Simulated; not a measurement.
# O6F2K6C2, PBE: a self-consistent calculation at fixed positions

Program: an electronic-structure code (development build), plane waves with its own PAW datasets. The cell is a slab in vacuum. It was generated, and needn't be a real material.

## Input

Lengths are in Å, energies in eV and positions fractional. Keys for the starting density, mixing and convergence are left out.

```yaml
crystal:
  lattice:
    - [6.913925, 0.0, 0.0]
    - [-0.101747, 7.523662, 0.0]
    - [0.0, 0.0, 12.497398]
  atoms:
    - { symbol: O, position: [0.958873, 0.470069, 0.367844] }
    - { symbol: O, position: [0.059772, 0.214099, 0.289389] }
    - { symbol: O, position: [0.151087, 0.463367, 0.218284] }
    - { symbol: O, position: [0.657166, 0.808173, 0.219642] }
    - { symbol: O, position: [0.542077, 0.076536, 0.289213] }
    - { symbol: O, position: [0.446908, 0.802364, 0.360481] }
    - { symbol: F, position: [0.09443, 0.900707, 0.078092] }
    - { symbol: F, position: [0.585798, 0.420493, 0.091567] }
    - { symbol: K, position: [0.29653, 0.181406, 0.10626] }
    - { symbol: K, position: [0.046431, 0.839614, 0.298401] }
    - { symbol: K, position: [0.380097, 0.682225, 0.051429] }
    - { symbol: K, position: [0.880546, 0.611185, 0.053935] }
    - { symbol: K, position: [0.547608, 0.460182, 0.285173] }
    - { symbol: K, position: [0.803063, 0.110171, 0.115302] }
    - { symbol: C, position: [0.042853, 0.395404, 0.293849] }
    - { symbol: C, position: [0.558188, 0.909794, 0.283516] }
kpoints:
  mp_grid: { grid: [3, 3, 1], shift: [0.0, 0.0, 0.0] }
magnetization:
  spin_polarized: false
scf:
  occupations: { method: fermi_dirac }
  lower_state_search: "off"
hamiltonian:
  pseudopotentials: { kind: paw }
  xc: pbe
basis:
  ecutwfc: 420
```

## Result

- Free energy: -14756.6578 eV per cell, -922.2911 eV per atom (its zero depends on the PAW datasets)
- Energy extrapolated to zero smearing: -14756.6013 eV per cell
- Valence electrons: 112
- k-points at the start of the run: 5
- Spin: not polarised

Electrons near each atom are the smooth valence density's integral over a sphere (radii in Å: O 0.95, F 0.96, K 1.40, C 1.06). The spheres may overlap, only waves up to 11 Å⁻¹ are summed, and the values aren't ionic charges.

| Atom | Electrons |
|---|---|
| O 1 | 5.97 |
| O 2 | 5.80 |
| O 3 | 5.91 |
| O 4 | 5.90 |
| O 5 | 5.92 |
| O 6 | 5.65 |
| F 7 | 6.68 |
| F 8 | 6.70 |
| K 9 | 7.86 |
| K 10 | 7.82 |
| K 11 | 7.84 |
| K 12 | 7.84 |
| K 13 | 7.85 |
| K 14 | 7.85 |
| C 15 | 5.85 |
| C 16 | 5.46 |

Long-wave Fourier components of the smooth valence density, as the integral over the cell of the density times exp(-iG·r), in electrons:

| h k l | d, Å | Re | Im |
|---|---|---|---|
| 0 0 1 | 12.497 | 26.0 | -80.1 |
| 0 1 0 | 7.524 | -4.53 | 5.35 |
| 1 0 0 | 6.913 | 0.35 | -1.07 |
| 0 1 1 | 6.446 | -0.95 | 2.43 |
| 0 1 -1 | 6.446 | -0.73 | 0.66 |
| 0 0 2 | 6.249 | -20.2 | -13.0 |
| 1 0 1 | 6.049 | -0.77 | 0.02 |
| 1 0 -1 | 6.049 | -0.63 | -0.60 |
| 1 -1 0 | 5.125 | -0.49 | 1.12 |
| 1 1 0 | 5.057 | -1.05 | -5.30 |
| 0 1 2 | 4.807 | -8.50 | 4.24 |
| 0 1 -2 | 4.807 | 0.96 | 9.10 |
| 1 -1 1 | 4.742 | 15.8 | -9.09 |
| 1 -1 -1 | 4.742 | 4.25 | -9.41 |

This state isn't known to be the ground state.
